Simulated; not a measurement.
# Au4Sr2O8Hg4Ge2Se8, r2SCAN: a self-consistent calculation at fixed positions

Program: an electronic-structure code (development build), plane waves with its own PAW datasets. The cell is a stack of two films. It was generated, and needn't be a real material.

## Input

Lengths are in Å, energies in eV and positions fractional. Keys for the starting density, mixing and convergence are left out.

```yaml
crystal:
  lattice:
    - [6.177019, -0.177971, -0.09576]
    - [3.272401, -6.183862, 0.022816]
    - [-0.262737, -0.187723, 16.04593]
  atoms:
    - { symbol: Au, position: [0.443955, 0.343749, 0.189703] }
    - { symbol: Au, position: [0.911486, 0.887042, 0.172538] }
    - { symbol: Au, position: [0.879747, 0.403006, 0.191928] }
    - { symbol: Au, position: [0.082036, 0.603385, 0.017219] }
    - { symbol: Sr, position: [0.394033, 0.903015, 0.043119] }
    - { symbol: Sr, position: [0.486866, 0.771134, 0.306043] }
    - { symbol: O, position: [0.276316, 0.710872, 0.177663] }
    - { symbol: O, position: [0.923338, 0.139745, 0.12814] }
    - { symbol: O, position: [0.795359, 0.528533, 0.067783] }
    - { symbol: O, position: [0.515628, 0.410105, 0.298531] }
    - { symbol: O, position: [0.554816, 0.047929, 0.199888] }
    - { symbol: O, position: [0.891172, 0.635522, 0.244848] }
    - { symbol: O, position: [0.035243, 0.188488, 0.291255] }
    - { symbol: O, position: [0.343948, 0.322612, 0.080053] }
    - { symbol: Hg, position: [0.279701, 0.802903, 0.462716] }
    - { symbol: Hg, position: [0.104657, 0.198436, 0.763453] }
    - { symbol: Ge, position: [0.764573, 0.928108, 0.633003] }
    - { symbol: Ge, position: [0.518632, 0.368497, 0.91818] }
    - { symbol: Se, position: [0.843736, 0.285895, 0.638648] }
    - { symbol: Se, position: [0.652995, 0.676329, 0.927511] }
    - { symbol: Se, position: [0.742961, 0.504033, 0.431628] }
    - { symbol: Se, position: [0.62067, 0.837554, 0.731625] }
    - { symbol: Se, position: [0.386844, 0.131026, 0.511996] }
    - { symbol: Se, position: [0.230018, 0.489527, 0.818844] }
    - { symbol: Se, position: [0.105822, 0.615644, 0.586131] }
    - { symbol: Se, position: [0.854472, 0.084519, 0.880903] }
    - { symbol: Hg, position: [0.614338, 0.206759, 0.377988] }
    - { symbol: Hg, position: [0.434698, 0.578662, 0.690423] }
kpoints:
  mp_grid: { grid: [4, 3, 2], shift: [0.0, 0.0, 0.5] }
magnetization:
  spin_polarized: false
scf:
  occupations: { method: fermi_dirac }
  lower_state_search: "off"
hamiltonian:
  pseudopotentials: { kind: paw }
  xc: r2scan
basis:
  ecutwfc: 500
```

## Result

- Free energy: -172036.4676 eV per cell, -6144.1596 eV per atom (its zero depends on the PAW datasets)
- Energy extrapolated to zero smearing: -172036.2693 eV per cell
- Valence electrons: 380
- k-points at the start of the run: 12
- Spin: not polarised

Electrons near each atom are the smooth valence density's integral over a sphere (radii in Å: Au 1.40, Sr 1.40, O 0.95, Hg 1.40, Ge 1.40, Se 1.40). The spheres may overlap, only waves up to 11 Å⁻¹ are summed, and the values aren't ionic charges.

| Atom | Electrons |
|---|---|
| Au 1 | 18.61 |
| Au 2 | 18.22 |
| Au 3 | 18.23 |
| Au 4 | 17.75 |
| Sr 5 | 8.09 |
| Sr 6 | 8.20 |
| O 7 | 5.63 |
| O 8 | 5.65 |
| O 9 | 5.51 |
| O 10 | 5.93 |
| O 11 | 5.76 |
| O 12 | 5.68 |
| O 13 | 5.45 |
| O 14 | 5.66 |
| Hg 15 | 18.54 |
| Hg 16 | 18.59 |
| Ge 17 | 13.16 |
| Ge 18 | 13.19 |
| Se 19 | 15.05 |
| Se 20 | 15.02 |
| Se 21 | 14.97 |
| Se 22 | 15.27 |
| Se 23 | 14.81 |
| Se 24 | 15.20 |
| Se 25 | 15.07 |
| Se 26 | 15.13 |
| Hg 27 | 19.04 |
| Hg 28 | 18.71 |

Long-wave Fourier components of the smooth valence density, as its integral over the cell times exp(-iG·r), in electrons:

| h k l | d, Å | Re | Im |
|---|---|---|---|
| 0 0 1 | 16.036 | 3.69 | -3.93 |
| 0 0 2 | 8.018 | -28.9 | -26.5 |
| 0 1 0 | 6.086 | -39.0 | -8.78 |
| 0 1 1 | 5.737 | -30.8 | 3.10 |
| 0 1 -1 | 5.644 | -7.17 | -0.34 |
| 1 1 0 | 5.638 | 19.9 | 17.5 |
| 1 0 0 | 5.373 | -16.7 | 20.4 |
| 1 1 -1 | 5.350 | -17.1 | 25.6 |
| 0 0 3 | 5.345 | -22.0 | 1.94 |
| 1 1 1 | 5.288 | -1.87 | 11.1 |
| 1 0 -1 | 5.157 | 7.19 | 0.58 |
| 1 0 1 | 5.035 | 35.8 | 10.3 |
| 0 1 2 | 4.906 | 14.8 | 27.0 |
| 0 1 -2 | 4.791 | -17.5 | 28.0 |

This state isn't known to be the ground state.
